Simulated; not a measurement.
# Ce2Ag2Ge2, PBE: a self-consistent calculation at fixed positions

Program: an electronic-structure code (development build), plane waves with its own PAW datasets. The cell is strained, with displaced atoms. It was generated, and needn't be a real material.

## Input

Lengths are in Å, energies in eV and positions fractional. Keys for the starting density, mixing and convergence are left out.

```yaml
crystal:
  lattice:
    - [2.351539, 3.914024, -0.060585]
    - [-2.167126, 3.807553, -0.060451]
    - [-0.000228, -0.118576, 7.301151]
  atoms:
    - { symbol: Ce, position: [0.011751, 0.997561, 0.2515], spin: 1.0 }
    - { symbol: Ce, position: [0.992878, 0.997512, 0.75368], spin: -1.0 }
    - { symbol: Ag, position: [0.343411, 0.325097, 0.005425] }
    - { symbol: Ag, position: [0.668327, 0.66364, 0.507843] }
    - { symbol: Ge, position: [0.318599, 0.339198, 0.459666] }
    - { symbol: Ge, position: [0.667517, 0.664684, 0.954866] }
kpoints:
  mp_grid: { grid: [5, 5, 3], shift: [0.5, 0.0, 0.0] }
magnetization:
  spin_polarized: true
scf:
  occupations: { method: fermi_dirac, width: 0.0267 }
hamiltonian:
  pseudopotentials: { kind: paw }
  xc: pbe
basis:
  ecutwfc: 420
```

## Result

- Free energy: -36924.9395 eV per cell, -6154.1566 eV per atom (its zero depends on the PAW datasets)
- Energy extrapolated to zero smearing: -36924.9292 eV per cell
- Valence electrons: 90
- k-points at the start of the run: 38
- Spin: collinear
- Total spin moment of the cell: about -2.0 μB

Electrons near each atom are the smooth valence density's integral over a sphere (radii in Å: Ce 1.40, Ag 1.40, Ge 1.40). The spheres may overlap, only waves up to 11 Å⁻¹ are summed, and the values aren't ionic charges. The spin moments are the program's own, from other spheres that don't overlap.

| Atom | Electrons | Spin moment, μB |
|---|---|---|
| Ce 1 | 9.37 | -0.83 |
| Ce 2 | 9.38 | -0.82 |
| Ag 3 | 18.28 | -0.01 |
| Ag 4 | 18.29 | -0.01 |
| Ge 5 | 13.10 | 0.02 |
| Ge 6 | 13.11 | 0.02 |

Long-wave Fourier components of the smooth valence density, as its integral over the cell times exp(-iG·r), in electrons:

| h k l | d, Å | Re | Im |
|---|---|---|---|
| 0 0 1 | 7.298 | 0.04 | 0.65 |
| 1 0 0 | 3.979 | -12.3 | -0.08 |
| 1 1 0 | 3.856 | -12.9 | -0.34 |
| 0 1 0 | 3.818 | -12.8 | -0.17 |
| 0 0 2 | 3.649 | 34.7 | 9.09 |
| 1 0 -1 | 3.517 | 5.16 | -5.22 |
| 1 0 1 | 3.471 | -8.21 | -6.02 |
| 1 1 -1 | 3.455 | -4.40 | 6.95 |
| 0 1 -1 | 3.407 | 6.91 | -6.59 |
| 1 1 1 | 3.365 | 5.73 | 6.61 |
| 0 1 1 | 3.360 | -4.53 | -6.99 |
| 1 0 -2 | 2.711 | -26.8 | 3.00 |
| 1 1 -2 | 2.694 | -27.0 | 3.68 |
| 1 0 2 | 2.669 | -26.1 | -3.03 |

This state isn't known to be the ground state. An open f shell has many self-consistent states, and a run often ends in a higher one.
